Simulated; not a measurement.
# Br4I2Be2Pd, PBE: a self-consistent calculation at fixed positions

Program: an electronic-structure code (development build), plane waves with its own PAW datasets. The cell is a crystal's, with a point defect. It was generated, and needn't be a real material.

## Input

Lengths are in Å, energies in eV and positions fractional. Keys for the starting density, mixing and convergence are left out.

```yaml
crystal:
  lattice:
    - [-3.885488, 3.9679, 4.306365]
    - [3.765576, -3.996283, 4.221054]
    - [3.928167, 4.038962, -4.332819]
  atoms:
    - { symbol: Br, position: [0.224439, 0.207496, 0.422115] }
    - { symbol: Br, position: [0.194711, 0.797103, 0.997203] }
    - { symbol: Br, position: [0.796083, 0.789925, 0.573039] }
    - { symbol: I, position: [0.776353, 0.190797, 0.99205] }
    - { symbol: Be, position: [0.255888, 0.744943, 0.49621] }
    - { symbol: Be, position: [0.757308, 0.250794, 0.501305] }
    - { symbol: I, position: [0.360442, 0.344775, 0.981114] }
    - { symbol: Br, position: [0.676986, 0.672519, 0.024331] }
    - { symbol: Pd, position: [0.989711, 0.008277, 0.019888] }
kpoints:
  mp_grid: { grid: [3, 3, 3], shift: [0.5, 0.5, 0.0] }
magnetization:
  spin_polarized: false
scf:
  occupations: { method: fermi_dirac }
  lower_state_search: "off"
hamiltonian:
  pseudopotentials: { kind: paw }
  xc: pbe
basis:
  ecutwfc: 420
```

## Result

- Free energy: -33310.2900 eV per cell, -3701.1433 eV per atom (its zero depends on the PAW datasets)
- Energy extrapolated to zero smearing: -33310.2053 eV per cell
- Valence electrons: 84
- k-points at the start of the run: 14
- Spin: not polarised

Electrons near each atom are the smooth valence density's integral over a sphere (radii in Å: Br 1.40, I 1.40, Be 1.31, Pd 1.40). The spheres may overlap, only waves up to 11 Å⁻¹ are summed, and the values aren't ionic charges.

| Atom | Electrons |
|---|---|
| Br 1 | 6.17 |
| Br 2 | 6.15 |
| Br 3 | 6.02 |
| I 4 | 15.31 |
| Be 5 | 0.88 |
| Be 6 | 0.87 |
| I 7 | 15.03 |
| Br 8 | 6.04 |
| Pd 9 | 17.95 |

Long-wave Fourier components of the smooth valence density, as its integral over the cell times exp(-iG·r), in electrons:

| h k l | d, Å | Re | Im |
|---|---|---|---|
| 0 1 -1 | 5.855 | 11.7 | -13.9 |
| 1 0 0 | 5.817 | 10.8 | 3.73 |
| 1 0 -1 | 5.793 | 9.44 | 6.17 |
| 0 1 0 | 5.631 | 14.6 | -16.0 |
| 0 0 1 | 5.577 | 42.7 | -0.44 |
| 1 -1 0 | 5.517 | 26.8 | 3.69 |
| 1 1 -1 | 4.262 | 34.3 | 12.2 |
| 1 -1 1 | 4.003 | 9.64 | 2.96 |
| 1 -1 -1 | 3.845 | 9.65 | 6.01 |
| 1 1 -2 | 3.428 | 19.9 | 12.9 |
| 2 0 -1 | 3.400 | 4.50 | 12.2 |
| 0 2 -1 | 3.347 | 4.51 | 2.73 |
| 1 1 0 | 3.346 | 16.4 | 10.7 |
| 0 1 -2 | 3.313 | 1.57 | -9.75 |

This state isn't known to be the ground state.
